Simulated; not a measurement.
# Nd4Sb7Cu4, PBE: a self-consistent calculation at fixed positions

Program: an electronic-structure code (development build), plane waves with its own PAW datasets. The cell is a crystal's, with a point defect. It was generated, and needn't be a real material.

## Input

Lengths are in Å, energies in eV and positions fractional. Keys for the starting density, mixing and convergence are left out.

```yaml
crystal:
  lattice:
    - [8.743482, 0.016533, -0.015467]
    - [0.008266, 4.283719, -0.000249]
    - [4.353591, 0.007681, 10.413138]
  atoms:
    - { symbol: Nd, position: [0.492689, 0.26708, 0.248732] }
    - { symbol: Nd, position: [0.99954, 0.25891, 0.261704] }
    - { symbol: Nd, position: [0.006083, 0.750673, 0.738036] }
    - { symbol: Nd, position: [0.489637, 0.765002, 0.747077] }
    - { symbol: Sb, position: [0.810912, 0.273988, 0.657438] }
    - { symbol: Sb, position: [0.200587, 0.758252, 0.340855] }
    - { symbol: Sb, position: [0.69214, 0.771253, 0.333124] }
    - { symbol: Sb, position: [0.1141, 0.213833, 0.496453] }
    - { symbol: Sb, position: [0.631249, 0.277729, 0.499556] }
    - { symbol: Sb, position: [0.370584, 0.728652, 0.494973] }
    - { symbol: Sb, position: [0.885631, 0.739723, 0.501882] }
    - { symbol: Cu, position: [0.372631, 0.262486, 0.030191] }
    - { symbol: Cu, position: [0.859038, 0.198198, 0.995387] }
    - { symbol: Cu, position: [0.119739, 0.75469, 0.999667] }
    - { symbol: Cu, position: [0.632597, 0.72839, 0.999795] }
kpoints:
  mp_grid: { grid: [3, 4, 2], shift: [0.0, 0.5, 0.5] }
magnetization:
  spin_polarized: false
scf:
  occupations: { method: fermi_dirac }
  lower_state_search: "off"
hamiltonian:
  pseudopotentials: { kind: paw }
  xc: pbe
basis:
  ecutwfc: 420
```

## Result

- Free energy: -101201.0761 eV per cell, -6746.7384 eV per atom (its zero depends on the PAW datasets)
- Energy extrapolated to zero smearing: -101199.7844 eV per cell
- Valence electrons: 237
- k-points at the start of the run: 12
- Spin: not polarised

Electrons near each atom are the smooth valence density's integral over a sphere (radii in Å: Nd 1.40, Sb 1.40, Cu 1.40). The spheres may overlap, only waves up to 11 Å⁻¹ are summed, and the values aren't ionic charges.

| Atom | Electrons |
|---|---|
| Nd 1 | 11.59 |
| Nd 2 | 11.60 |
| Nd 3 | 11.56 |
| Nd 4 | 11.47 |
| Sb 5 | 13.52 |
| Sb 6 | 13.56 |
| Sb 7 | 13.37 |
| Sb 8 | 13.57 |
| Sb 9 | 13.36 |
| Sb 10 | 13.33 |
| Sb 11 | 13.55 |
| Cu 12 | 18.10 |
| Cu 13 | 18.05 |
| Cu 14 | 18.05 |
| Cu 15 | 18.07 |

Long-wave Fourier components of the smooth valence density, as its integral over the cell times exp(-iG·r), in electrons:

| h k l | d, Å | Re | Im |
|---|---|---|---|
| 0 0 1 | 10.421 | -7.63 | -16.0 |
| 1 0 0 | 8.073 | 6.29 | 13.0 |
| 1 0 1 | 8.053 | -19.5 | 3.86 |
| 1 0 -1 | 5.449 | 6.79 | -11.1 |
| 1 0 2 | 5.430 | 8.33 | -0.38 |
| 0 0 2 | 5.210 | 59.0 | 5.70 |
| 2 0 1 | 4.372 | -9.25 | 10.6 |
| 0 1 0 | 4.284 | 0.36 | 12.3 |
| 2 0 0 | 4.036 | 7.49 | -4.88 |
| 2 0 2 | 4.026 | -2.39 | -7.79 |
| 0 1 -1 | 3.962 | 13.7 | -4.36 |
| 0 1 1 | 3.962 | -6.35 | -5.21 |
| 1 1 0 | 3.790 | 19.5 | -1.88 |
| 1 1 1 | 3.787 | 1.85 | 20.5 |

This state isn't known to be the ground state.
